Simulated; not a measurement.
# K4F12, a composed functional: a self-consistent calculation at fixed positions

Program: an electronic-structure code (development build), plane waves with its own PAW datasets. The cell is a known structure type with other elements put in, at an estimated volume. It was generated, and needn't be a real material.

## Input

Lengths are in Å, energies in eV and positions fractional. Keys for the starting density, mixing and convergence are left out.

```yaml
crystal:
  lattice:
    - [6.045453, 0.0, 0.0]
    - [0.0, 7.252462, 0.0]
    - [0.0, 0.0, 5.036143]
  atoms:
    - { symbol: K, position: [0.353, 0.25, 0.038] }
    - { symbol: K, position: [0.147, 0.75, 0.538] }
    - { symbol: K, position: [0.853, 0.25, 0.462] }
    - { symbol: K, position: [0.647, 0.75, 0.962] }
    - { symbol: F, position: [0.165, 0.06, 0.363] }
    - { symbol: F, position: [0.335, 0.94, 0.863] }
    - { symbol: F, position: [0.665, 0.44, 0.137] }
    - { symbol: F, position: [0.835, 0.56, 0.637] }
    - { symbol: F, position: [0.835, 0.94, 0.637] }
    - { symbol: F, position: [0.665, 0.06, 0.137] }
    - { symbol: F, position: [0.335, 0.56, 0.863] }
    - { symbol: F, position: [0.165, 0.44, 0.363] }
    - { symbol: F, position: [0.528, 0.25, 0.601] }
    - { symbol: F, position: [0.972, 0.75, 0.101] }
    - { symbol: F, position: [0.028, 0.25, 0.899] }
    - { symbol: F, position: [0.472, 0.75, 0.399] }
kpoints:
  mp_grid: { grid: [3, 3, 4], shift: [0.0, 0.5, 0.0] }
magnetization:
  spin_polarized: false
scf:
  occupations: { method: fermi_dirac }
  lower_state_search: "off"
hamiltonian:
  pseudopotentials: { kind: paw }
  xc:
    exchange: { pbe: { weight: 1.0, kappa: 1.117, mu: 0.2687 } }
    correlation: { pbe: { weight: 1.0, beta: 0.0819 } }
basis:
  ecutwfc: 420
```

## Result

- Free energy: -15943.9444 eV per cell, -996.4965 eV per atom (its zero depends on the PAW datasets)
- Energy extrapolated to zero smearing: -15943.2782 eV per cell
- Valence electrons: 120
- k-points at the start of the run: 12
- Spin: not polarised

Electrons near each atom are the smooth valence density's integral over a sphere (radii in Å: K 1.40, F 0.96). The spheres may overlap, only waves up to 11 Å⁻¹ are summed, and the values aren't ionic charges.

| Atom | Electrons |
|---|---|
| K 1 | 8.13 |
| K 2 | 8.13 |
| K 3 | 8.13 |
| K 4 | 8.13 |
| F 5 | 6.47 |
| F 6 | 6.47 |
| F 7 | 6.47 |
| F 8 | 6.47 |
| F 9 | 6.47 |
| F 10 | 6.47 |
| F 11 | 6.47 |
| F 12 | 6.47 |
| F 13 | 6.48 |
| F 14 | 6.48 |
| F 15 | 6.48 |
| F 16 | 6.48 |

Long-wave Fourier components of the smooth valence density, as its integral over the cell times exp(-iG·r), in electrons:

| h k l | d, Å | Re | Im |
|---|---|---|---|
| 0 1 1 | 4.137 | -5.23 | 0.00 |
| 0 1 -1 | 4.137 | 5.23 | 0.00 |
| 1 0 1 | 3.869 | -11.3 | 0.00 |
| 1 0 -1 | 3.869 | -11.3 | 0.00 |
| 0 2 0 | 3.626 | -12.8 | 0.00 |
| 1 1 1 | 3.414 | -11.3 | 0.00 |
| 1 1 -1 | 3.414 | -11.3 | 0.00 |
| 1 -1 1 | 3.414 | 11.3 | 0.00 |
| 1 -1 -1 | 3.414 | 11.3 | 0.00 |
| 2 0 0 | 3.023 | -5.99 | 0.00 |
| 2 1 0 | 2.790 | -2.24 | 0.00 |
| 2 -1 0 | 2.790 | 2.24 | 0.00 |
| 1 2 1 | 2.646 | -14.9 | 0.00 |
| 1 2 -1 | 2.646 | -14.9 | 0.00 |

This state isn't known to be the ground state.
